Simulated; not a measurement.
# Sr2Pt6O8, r2SCAN: a self-consistent calculation at fixed positions

Program: an electronic-structure code (development build), plane waves with its own PAW datasets. The cell is a known structure type with other elements put in, then strained and with its atoms displaced. It was generated, and needn't be a real material.

## Input

Lengths are in Å, energies in eV and positions fractional. Keys for the starting density, mixing and convergence are left out.

```yaml
crystal:
  lattice:
    - [5.782711, -0.021075, 0.029319]
    - [-0.021075, 5.825337, 0.012856]
    - [0.029319, 0.012856, 5.703572]
  atoms:
    - { symbol: Sr, position: [0.017584, 0.00086, 0.010118] }
    - { symbol: Sr, position: [0.506963, 0.49308, 0.521783] }
    - { symbol: Pt, position: [0.245775, 0.001011, 0.487773] }
    - { symbol: Pt, position: [0.484675, 0.750062, 0.002868] }
    - { symbol: Pt, position: [0.755372, 0.989903, 0.495838] }
    - { symbol: Pt, position: [0.50507, 0.26209, 0.046053] }
    - { symbol: Pt, position: [0.00855, 0.507923, 0.753095] }
    - { symbol: Pt, position: [0.999348, 0.494976, 0.273068] }
    - { symbol: O, position: [0.248132, 0.24803, 0.241763] }
    - { symbol: O, position: [0.232311, 0.736779, 0.747436] }
    - { symbol: O, position: [0.766045, 0.756417, 0.24121] }
    - { symbol: O, position: [0.742041, 0.237525, 0.756954] }
    - { symbol: O, position: [0.748874, 0.770977, 0.757278] }
    - { symbol: O, position: [0.756416, 0.237805, 0.244507] }
    - { symbol: O, position: [0.260515, 0.246493, 0.752117] }
    - { symbol: O, position: [0.231001, 0.773503, 0.239508] }
kpoints:
  mp_grid: { grid: [3, 3, 3], shift: [0.5, 0.0, 0.5] }
magnetization:
  spin_polarized: false
scf:
  occupations: { method: fermi_dirac, width: 0.0774 }
  lower_state_search: "off"
hamiltonian:
  pseudopotentials: { kind: paw }
  xc: r2scan
basis:
  ecutwfc: 500
```

## Result

- Free energy: -86875.1123 eV per cell, -5429.6945 eV per atom (its zero depends on the PAW datasets)
- Energy extrapolated to zero smearing: -86875.0852 eV per cell
- Valence electrons: 176
- k-points at the start of the run: 14
- Spin: not polarised

Electrons near each atom are the smooth valence density's integral over a sphere (radii in Å: Sr 1.40, Pt 1.40, O 0.95). The spheres may overlap, only waves up to 11 Å⁻¹ are summed, and the values aren't ionic charges.

| Atom | Electrons |
|---|---|
| Sr 1 | 8.40 |
| Sr 2 | 8.26 |
| Pt 3 | 17.34 |
| Pt 4 | 17.21 |
| Pt 5 | 17.41 |
| Pt 6 | 17.61 |
| Pt 7 | 17.34 |
| Pt 8 | 17.23 |
| O 9 | 5.89 |
| O 10 | 5.84 |
| O 11 | 5.76 |
| O 12 | 5.70 |
| O 13 | 5.76 |
| O 14 | 5.87 |
| O 15 | 5.71 |
| O 16 | 5.83 |

Long-wave Fourier components of the smooth valence density, as the integral over the cell of the density times exp(-iG·r), in electrons:

| h k l | d, Å | Re | Im |
|---|---|---|---|
| 0 1 0 | 5.825 | 1.23 | 0.72 |
| 1 0 0 | 5.782 | 2.46 | -2.20 |
| 0 0 1 | 5.703 | -0.82 | -5.42 |
| 1 -1 0 | 4.119 | -13.2 | -1.71 |
| 1 1 0 | 4.089 | -11.7 | 3.25 |
| 0 1 1 | 4.085 | -18.0 | -2.93 |
| 1 0 1 | 4.081 | -16.1 | -0.14 |
| 0 1 -1 | 4.066 | -8.94 | 3.33 |
| 1 0 -1 | 4.040 | -16.2 | -3.00 |
| 1 -1 1 | 3.346 | -5.06 | 0.10 |
| 1 1 1 | 3.340 | 3.00 | -1.19 |
| 1 -1 -1 | 3.333 | 4.27 | 0.47 |
| 1 1 -1 | 3.307 | 4.68 | -0.78 |
| 0 2 0 | 2.913 | -3.43 | 3.14 |

This state isn't known to be the ground state.
